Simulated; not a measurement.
# Se6Pt4, a composed functional: a self-consistent calculation at fixed positions

Program: an electronic-structure code (development build), plane waves with its own PAW datasets. The cell is a known structure type with other elements put in, then strained and with its atoms displaced. It was generated, and needn't be a real material.

## Input

Lengths are in Å, energies in eV and positions fractional. Keys for the starting density, mixing and convergence are left out.

```yaml
crystal:
  lattice:
    - [3.7522, -0.006641, 0.021022]
    - [-1.881851, 3.244704, -0.004148]
    - [0.092917, -2.129785, 15.711723]
  atoms:
    - { symbol: Se, position: [0.138566, 0.267246, 0.43109] }
    - { symbol: Se, position: [0.86779, 0.780311, 0.583287] }
    - { symbol: Pt, position: [0.340488, 0.695119, 0.037139] }
    - { symbol: Pt, position: [0.599691, 0.27796, 0.964557] }
    - { symbol: Se, position: [0.028981, 0.078892, 0.121208] }
    - { symbol: Se, position: [0.917388, 0.873361, 0.86577] }
    - { symbol: Pt, position: [0.449316, 0.895182, 0.343235] }
    - { symbol: Pt, position: [0.541869, 0.072301, 0.651179] }
    - { symbol: Se, position: [0.234947, 0.480112, 0.727811] }
    - { symbol: Se, position: [0.753348, 0.535358, 0.271188] }
kpoints:
  mp_grid: { grid: [6, 6, 2], shift: [0.0, 0.0, 0.5] }
magnetization:
  spin_polarized: false
scf:
  occupations: { method: fermi_dirac }
  lower_state_search: "off"
hamiltonian:
  pseudopotentials: { kind: paw }
  xc:
    exchange: { pbe: { weight: 1.0, kappa: 0.801, mu: 0.1882 } }
    correlation: lda
basis:
  ecutwfc: 420
```

## Result

- Free energy: -83205.0042 eV per cell, -8320.5004 eV per atom (its zero depends on the PAW datasets)
- Energy extrapolated to zero smearing: -83204.9332 eV per cell
- Valence electrons: 168
- k-points at the start of the run: 36
- Spin: not polarised

Electrons near each atom are the smooth valence density's integral over a sphere (radii in Å: Se 1.40, Pt 1.40). The spheres may overlap, only waves up to 11 Å⁻¹ are summed, and the values aren't ionic charges.

| Atom | Electrons |
|---|---|
| Se 1 | 15.09 |
| Se 2 | 15.48 |
| Pt 3 | 17.42 |
| Pt 4 | 17.31 |
| Se 5 | 15.10 |
| Se 6 | 14.97 |
| Pt 7 | 17.25 |
| Pt 8 | 17.48 |
| Se 9 | 15.25 |
| Se 10 | 15.27 |

Long-wave Fourier components of the smooth valence density, as its integral over the cell times exp(-iG·r), in electrons:

| h k l | d, Å | Re | Im |
|---|---|---|---|
| 0 0 1 | 15.715 | 4.04 | 1.60 |
| 0 0 2 | 7.858 | 5.38 | -2.52 |
| 0 0 3 | 5.238 | 39.3 | -0.73 |
| 0 0 4 | 3.929 | -15.0 | -4.00 |
| 1 -1 0 | 3.243 | 7.41 | 3.31 |
| 1 0 0 | 3.237 | -0.48 | -0.24 |
| 0 1 -1 | 3.233 | -0.96 | -1.28 |
| 1 -1 1 | 3.225 | -1.64 | -3.32 |
| 0 1 0 | 3.213 | 10.0 | 5.14 |
| 1 0 -1 | 3.207 | -1.22 | -0.36 |
| 0 0 5 | 3.143 | -5.59 | -7.31 |
| 1 0 1 | 3.136 | -1.57 | 0.99 |
| 1 -1 -1 | 3.129 | 1.78 | -4.65 |
| 0 1 -2 | 3.122 | 6.79 | -0.42 |

This state isn't known to be the ground state.
